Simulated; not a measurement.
# SrFeO2, CAM-B3LYP: a self-consistent calculation at fixed positions

Program: an electronic-structure code (development build), plane waves with its own PAW datasets. The cell is strained, with displaced atoms. It was generated, and needn't be a real material.

## Input

Lengths are in Å, energies in eV and positions fractional. Keys for the starting density, mixing and convergence are left out.

```yaml
crystal:
  lattice:
    - [4.126618, -0.141662, 0.017104]
    - [-0.141662, 3.987452, 0.009983]
    - [0.014892, 0.008691, 3.462427]
  atoms:
    - { symbol: Sr, position: [0.512073, 0.4838, 0.532325], spin: 0.0 }
    - { symbol: Fe, position: [0.020061, 0.024876, 0.961372], spin: 4.0 }
    - { symbol: O, position: [0.480825, 0.997898, 0.007118], spin: 0.0 }
    - { symbol: O, position: [0.964841, 0.530821, 0.032357], spin: 0.0 }
kpoints:
  mp_grid: { grid: [5, 5, 5], shift: [0, 0, 0] }
magnetization:
  spin_polarized: true
scf:
  occupations: { method: gaussian, width: 0.2252 }
hamiltonian:
  pseudopotentials: { kind: paw }
  xc: cam_b3lyp
basis:
  ecutwfc: 420
```

## Result

- Free energy: -9188.4394 eV per cell, -2297.1099 eV per atom (its zero depends on the PAW datasets)
- Energy extrapolated to zero smearing: -9188.4394 eV per cell
- Valence electrons: 38
- k-points at the start of the run: 63
- Spin: collinear
- Total spin moment of the cell: about 4.0 μB

Electrons near each atom are the smooth valence density's integral over a sphere (radii in Å: Sr 1.40, Fe 1.40, O 0.95). The spheres may overlap, only waves up to 11 Å⁻¹ are summed, and the values aren't ionic charges. The spin moments are the program's own, from other spheres that don't overlap.

| Atom | Electrons | Spin moment, μB |
|---|---|---|
| Sr 1 | 8.09 | 0.00 |
| Fe 2 | 15.58 | 3.33 |
| O 3 | 5.73 | 0.15 |
| O 4 | 5.73 | 0.15 |

Long-wave Fourier components of the smooth valence density, as its integral over the cell times exp(-iG·r), in electrons:

| h k l | d, Å | Re | Im |
|---|---|---|---|
| 1 0 0 | 4.119 | 6.45 | -0.65 |
| 0 1 0 | 3.980 | 6.61 | -1.53 |
| 0 0 1 | 3.462 | 16.3 | 2.75 |
| 1 -1 0 | 2.968 | 7.03 | -2.85 |
| 1 1 0 | 2.767 | 5.96 | -3.64 |
| 1 0 1 | 2.662 | 14.3 | -0.11 |
| 1 0 -1 | 2.639 | 13.3 | -2.21 |
| 0 1 1 | 2.619 | 14.5 | 1.97 |
| 0 1 -1 | 2.605 | 13.2 | -2.68 |
| 1 -1 1 | 2.256 | -0.84 | 2.68 |
| 1 -1 -1 | 2.251 | -0.30 | -4.64 |
| 1 1 1 | 2.172 | -0.41 | 0.41 |
| 1 1 -1 | 2.152 | -1.47 | -6.50 |
| 2 0 0 | 2.059 | 16.9 | -0.45 |

This state isn't known to be the ground state. A hybrid can settle in a wrong state on a partly filled d or f shell, so these values are doubtful.
